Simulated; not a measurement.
# Ge4Ru4Lu4, r2SCAN: a self-consistent calculation at fixed positions

Program: an electronic-structure code (development build), plane waves with its own PAW datasets. The cell is a slab in vacuum. It was generated, and needn't be a real material.

## Input

Lengths are in Å, energies in eV and positions fractional. Keys for the starting density, mixing and convergence are left out.

```yaml
crystal:
  lattice:
    - [8.146984, 0.0, 0.0]
    - [2.338201, 8.463125, 0.0]
    - [0.0, 0.0, 20.05059202]
  atoms:
    - { symbol: Ge, position: [0.31948, 0.675973, 0.47689433] }
    - { symbol: Ge, position: [0.310821, 0.151527, 0.45937047] }
    - { symbol: Ge, position: [0.844487, 0.990638, 0.50498555] }
    - { symbol: Ge, position: [0.908817, 0.466194, 0.49850381] }
    - { symbol: Ru, position: [0.045357, 0.687721, 0.53560415] }
    - { symbol: Ru, position: [0.873764, 0.236729, 0.57158838] }
    - { symbol: Ru, position: [0.563358, 0.114108, 0.561503] }
    - { symbol: Ru, position: [0.184693, 0.436913, 0.42392763] }
    - { symbol: Lu, position: [0.583902, 0.322975, 0.46798056] }
    - { symbol: Lu, position: [0.224487, 0.953891, 0.55637182] }
    - { symbol: Lu, position: [0.221913, 0.393916, 0.57607237] }
    - { symbol: Lu, position: [0.614482, 0.792465, 0.48688437] }
kpoints:
  mp_grid: { grid: [3, 2, 1], shift: [0.0, 0.0, 0.0] }
magnetization:
  spin_polarized: false
scf:
  occupations: { method: fermi_dirac }
  lower_state_search: "off"
hamiltonian:
  pseudopotentials: { kind: paw }
  xc: r2scan
efield:
  axis: 3
  dipole_correction: true
basis:
  ecutwfc: 500
```

## Result

- Free energy: -99739.8242 eV per cell, -8311.6520 eV per atom (its zero depends on the PAW datasets)
- Energy extrapolated to zero smearing: -99739.6192 eV per cell
- Valence electrons: 220
- k-points at the start of the run: 4
- Spin: not polarised

Electrons near each atom are the smooth valence density's integral over a sphere (radii in Å: Ge 1.40, Ru 1.40, Lu 1.40). The spheres may overlap, only waves up to 11 Å⁻¹ are summed, and the values aren't ionic charges.

| Atom | Electrons |
|---|---|
| Ge 1 | 12.92 |
| Ge 2 | 12.84 |
| Ge 3 | 12.91 |
| Ge 4 | 12.93 |
| Ru 5 | 15.00 |
| Ru 6 | 14.86 |
| Ru 7 | 14.97 |
| Ru 8 | 14.85 |
| Lu 9 | 22.78 |
| Lu 10 | 22.70 |
| Lu 11 | 22.76 |
| Lu 12 | 22.65 |

Long-wave Fourier components of the smooth valence density, as its integral over the cell times exp(-iG·r), in electrons:

| h k l | d, Å | Re | Im |
|---|---|---|---|
| 0 0 1 | 20.051 | -207 | 16.8 |
| 0 0 2 | 10.025 | 172 | -28.7 |
| 0 1 0 | 8.463 | -5.03 | -23.8 |
| 1 0 0 | 7.853 | -4.82 | -26.4 |
| 0 1 1 | 7.797 | 8.94 | 29.4 |
| 0 1 -1 | 7.797 | -1.67 | 9.30 |
| 1 0 1 | 7.312 | 10.5 | 32.3 |
| 1 0 -1 | 7.312 | 1.29 | 11.4 |
| 1 1 0 | 6.717 | -16.3 | 22.0 |
| 0 0 3 | 6.684 | -124 | 32.5 |
| 0 1 2 | 6.467 | -8.42 | -25.7 |
| 0 1 -2 | 6.467 | 8.32 | 11.0 |
| 1 1 1 | 6.369 | 15.4 | -18.0 |
| 1 1 -1 | 6.369 | 13.5 | -21.5 |

This state isn't known to be the ground state.
